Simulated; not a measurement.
# F12V2Hf2, PBE: a self-consistent calculation at fixed positions

Program: an electronic-structure code (development build), plane waves with its own PAW datasets. The cell is a slab in vacuum. It was generated, and needn't be a real material.

## Input

Lengths are in Å, energies in eV and positions fractional. Keys for the starting density, mixing and convergence are left out.

```yaml
crystal:
  lattice:
    - [5.657775, 0.0, 0.0]
    - [-2.800976, 4.967036, 0.0]
    - [0.0, 0.0, 16.998373]
  atoms:
    - { symbol: F, position: [0.818406, 0.213838, 0.010536] }
    - { symbol: F, position: [0.08857, 0.899671, 0.316794] }
    - { symbol: F, position: [0.440211, 0.534075, 0.171391] }
    - { symbol: F, position: [0.799848, 0.272158, 0.454456] }
    - { symbol: F, position: [0.347868, 0.266324, 0.037873] }
    - { symbol: F, position: [0.619417, 0.890357, 0.311085] }
    - { symbol: F, position: [0.950234, 0.555599, 0.180118] }
    - { symbol: F, position: [0.263663, 0.255054, 0.456661] }
    - { symbol: F, position: [0.411526, 0.030433, 0.172922] }
    - { symbol: F, position: [0.778885, 0.784725, 0.459965] }
    - { symbol: F, position: [0.83172, 0.733753, 0.030144] }
    - { symbol: F, position: [0.114663, 0.406813, 0.312521] }
    - { symbol: V, position: [0.603472, 0.401505, 0.100911] }
    - { symbol: V, position: [0.935456, 0.097451, 0.379077] }
    - { symbol: Hf, position: [0.262634, 0.726508, 0.247481] }
    - { symbol: Hf, position: [0.63856, 0.456733, 0.52831] }
kpoints:
  mp_grid: { grid: [4, 4, 1], shift: [0.0, 0.0, 0.0] }
magnetization:
  spin_polarized: false
scf:
  occupations: { method: fermi_dirac }
  lower_state_search: "off"
hamiltonian:
  pseudopotentials: { kind: paw }
  xc: pbe
basis:
  ecutwfc: 420
```

## Result

- Free energy: -46973.8257 eV per cell, -2935.8641 eV per atom (its zero depends on the PAW datasets)
- Energy extrapolated to zero smearing: -46973.4829 eV per cell
- Valence electrons: 162
- k-points at the start of the run: 10
- Spin: not polarised

Electrons near each atom are the smooth valence density's integral over a sphere (radii in Å: F 0.96, V 1.40, Hf 1.40). The spheres may overlap, only waves up to 11 Å⁻¹ are summed, and the values aren't ionic charges.

| Atom | Electrons |
|---|---|
| F 1 | 6.50 |
| F 2 | 6.74 |
| F 3 | 6.73 |
| F 4 | 6.71 |
| F 5 | 6.69 |
| F 6 | 6.76 |
| F 7 | 6.77 |
| F 8 | 6.68 |
| F 9 | 6.74 |
| F 10 | 6.73 |
| F 11 | 6.53 |
| F 12 | 6.81 |
| V 13 | 12.90 |
| V 14 | 12.56 |
| Hf 15 | 24.45 |
| Hf 16 | 23.72 |

Long-wave Fourier components of the smooth valence density, as its integral over the cell times exp(-iG·r), in electrons:

| h k l | d, Å | Re | Im |
|---|---|---|---|
| 0 0 1 | 16.998 | -21.6 | -83.8 |
| 0 0 2 | 8.499 | 13.5 | -6.34 |
| 0 0 3 | 5.666 | -14.2 | 1.86 |
| 0 1 0 | 4.967 | -24.5 | -2.66 |
| 1 0 0 | 4.928 | -8.96 | 10.8 |
| 1 -1 0 | 4.904 | 4.24 | -15.6 |
| 0 1 1 | 4.768 | 20.6 | 4.56 |
| 0 1 -1 | 4.768 | -15.1 | 5.29 |
| 1 0 1 | 4.733 | -27.3 | -17.8 |
| 1 0 -1 | 4.733 | 16.7 | -10.6 |
| 1 -1 1 | 4.712 | -3.82 | 14.2 |
| 1 -1 -1 | 4.712 | -22.8 | -20.4 |
| 0 1 2 | 4.288 | -16.4 | -11.6 |
| 0 1 -2 | 4.288 | -16.6 | -73.9 |

This state isn't known to be the ground state.
